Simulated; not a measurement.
# Ba2Mo2O8, PBE: a self-consistent calculation at fixed positions

Program: an electronic-structure code (development build), plane waves with its own PAW datasets. The cell matches entry 2300459 of the Crystallography Open Database, at 1.014 times its volume per atom.

## Input

Lengths are in Å, energies in eV and positions fractional. Keys for the starting density, mixing and convergence are left out.

```yaml
crystal:
  lattice:
    - [0.0, 5.6099, 0.0]
    - [5.6099, 0.0, 0.0]
    - [2.80495, 2.80495, -6.443416]
  atoms:
    - { symbol: Ba, position: [0.875, 0.625, 0.75] }
    - { symbol: Ba, position: [0.125, 0.375, 0.25] }
    - { symbol: Mo, position: [0.375, 0.125, 0.75] }
    - { symbol: Mo, position: [0.625, 0.875, 0.25] }
    - { symbol: O, position: [0.18532, 0.27827, 0.90008] }
    - { symbol: O, position: [0.77827, 0.9146, 0.40008] }
    - { symbol: O, position: [0.4146, 0.82165, 0.90008] }
    - { symbol: O, position: [0.32165, 0.68532, 0.40008] }
    - { symbol: O, position: [0.81468, 0.72173, 0.09992] }
    - { symbol: O, position: [0.22173, 0.0854, 0.59992] }
    - { symbol: O, position: [0.5854, 0.17835, 0.09992] }
    - { symbol: O, position: [0.67835, 0.31468, 0.59992] }
kpoints:
  mp_grid: { grid: [4, 4, 3], shift: [0.5, 0.5, 0.0] }
magnetization:
  spin_polarized: false
scf:
  occupations: { method: fermi_dirac }
  lower_state_search: "off"
hamiltonian:
  pseudopotentials: { kind: paw }
  xc: pbe
basis:
  ecutwfc: 420
```

## Result

- Free energy: -26361.3020 eV per cell, -2196.7752 eV per atom (its zero depends on the PAW datasets)
- Energy extrapolated to zero smearing: -26361.3020 eV per cell
- Valence electrons: 96
- k-points at the start of the run: 24
- Spin: not polarised

Electrons near each atom are the smooth valence density's integral over a sphere (radii in Å: Ba 1.40, Mo 1.40, O 0.95). The spheres may overlap, only waves up to 11 Å⁻¹ are summed, and the values aren't ionic charges.

| Atom | Electrons |
|---|---|
| Ba 1 | 7.34 |
| Ba 2 | 7.34 |
| Mo 3 | 14.95 |
| Mo 4 | 14.95 |
| O 5 | 5.79 |
| O 6 | 5.79 |
| O 7 | 5.79 |
| O 8 | 5.79 |
| O 9 | 5.79 |
| O 10 | 5.79 |
| O 11 | 5.79 |
| O 12 | 5.79 |

Long-wave Fourier components of the smooth valence density, as its integral over the cell times exp(-iG·r), in electrons:

| h k l | d, Å | Re | Im |
|---|---|---|---|
| 0 1 0 | 5.144 | 14.1 | 0.00 |
| 0 1 1 | 5.144 | 14.1 | 0.00 |
| 1 0 0 | 5.144 | -14.1 | 0.00 |
| 1 0 1 | 5.144 | 14.1 | 0.00 |
| 0 1 2 | 3.411 | -16.2 | 0.00 |
| 0 1 -1 | 3.411 | -16.2 | 0.00 |
| 1 0 2 | 3.411 | 16.2 | 0.00 |
| 1 0 -1 | 3.411 | -16.2 | 0.00 |
| 1 1 0 | 3.378 | -27.4 | 0.00 |
| 1 1 2 | 3.378 | 27.4 | 0.00 |
| 1 -1 1 | 3.378 | 27.4 | 0.00 |
| 1 -1 -1 | 3.378 | -27.4 | 0.00 |
| 0 0 2 | 3.222 | -12.2 | 0.00 |
| 0 2 1 | 2.805 | 5.78 | 0.00 |

This state isn't known to be the ground state.
